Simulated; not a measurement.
# Cs2Sc2Zn2Sb6, a composed functional: a self-consistent calculation at fixed positions

Program: an electronic-structure code (development build), plane waves with its own PAW datasets. The cell is a known structure type with other elements put in, then strained and with its atoms displaced. It was generated, and needn't be a real material.

## Input

Lengths are in Å, energies in eV and positions fractional. Keys for the starting density, mixing and convergence are left out.

```yaml
crystal:
  lattice:
    - [4.210218, 0.011918, -0.008852]
    - [2.082894, -7.865952, -0.021486]
    - [0.023497, -0.024293, -11.170822]
  atoms:
    - { symbol: Cs, position: [0.750636, 0.512881, 0.745063] }
    - { symbol: Cs, position: [0.275603, 0.472887, 0.246853] }
    - { symbol: Sc, position: [0.992299, 0.988574, 0.003199] }
    - { symbol: Sc, position: [0.995859, 0.998611, 0.507791] }
    - { symbol: Zn, position: [0.471741, 0.083565, 0.745784] }
    - { symbol: Zn, position: [0.527732, 0.919109, 0.253189] }
    - { symbol: Sb, position: [0.393457, 0.2543, 0.935466] }
    - { symbol: Sb, position: [0.622501, 0.748909, 0.444061] }
    - { symbol: Sb, position: [0.634316, 0.741056, 0.061663] }
    - { symbol: Sb, position: [0.373427, 0.250127, 0.56401] }
    - { symbol: Sb, position: [0.06641, 0.881457, 0.749892] }
    - { symbol: Sb, position: [0.943361, 0.11502, 0.253192] }
kpoints:
  mp_grid: { grid: [5, 3, 2], shift: [0.0, 0.0, 0.0] }
magnetization:
  spin_polarized: false
scf:
  occupations: { method: fermi_dirac }
  lower_state_search: "off"
hamiltonian:
  pseudopotentials: { kind: paw }
  xc: { exchange: { slater: 0.29, rpbe: 0.71 }, correlation: pbe }
basis:
  ecutwfc: 420
```

## Result

- Free energy: -60630.8940 eV per cell, -5052.5745 eV per atom (its zero depends on the PAW datasets)
- Energy extrapolated to zero smearing: -60630.7132 eV per cell
- Valence electrons: 154
- k-points at the start of the run: 16
- Spin: not polarised

Electrons near each atom are the smooth valence density's integral over a sphere (radii in Å: Cs 1.40, Sc 1.40, Zn 1.40, Sb 1.40). The spheres may overlap, only waves up to 11 Å⁻¹ are summed, and the values aren't ionic charges.

| Atom | Electrons |
|---|---|
| Cs 1 | 6.72 |
| Cs 2 | 6.72 |
| Sc 3 | 9.45 |
| Sc 4 | 9.50 |
| Zn 5 | 11.54 |
| Zn 6 | 11.47 |
| Sb 7 | 13.11 |
| Sb 8 | 13.14 |
| Sb 9 | 13.14 |
| Sb 10 | 13.18 |
| Sb 11 | 13.20 |
| Sb 12 | 13.20 |

Long-wave Fourier components of the smooth valence density, as its integral over the cell times exp(-iG·r), in electrons:

| h k l | d, Å | Re | Im |
|---|---|---|---|
| 0 0 1 | 11.171 | -1.13 | 1.21 |
| 0 1 0 | 7.872 | 43.7 | 0.18 |
| 0 1 1 | 6.448 | 9.83 | 0.69 |
| 0 1 -1 | 6.421 | -12.8 | 0.53 |
| 0 0 2 | 5.585 | -4.83 | -2.17 |
| 0 1 2 | 4.565 | -7.91 | 2.00 |
| 0 1 -2 | 4.546 | -9.00 | 2.39 |
| 1 0 0 | 4.073 | -15.4 | 1.19 |
| 1 1 0 | 4.061 | -12.3 | 1.77 |
| 0 2 0 | 3.936 | -7.05 | 1.14 |
| 1 0 1 | 3.830 | 13.6 | 1.05 |
| 1 1 1 | 3.823 | -15.2 | 2.12 |
| 1 0 -1 | 3.823 | -13.6 | 1.42 |
| 1 1 -1 | 3.811 | 17.6 | 2.18 |

This state isn't known to be the ground state.
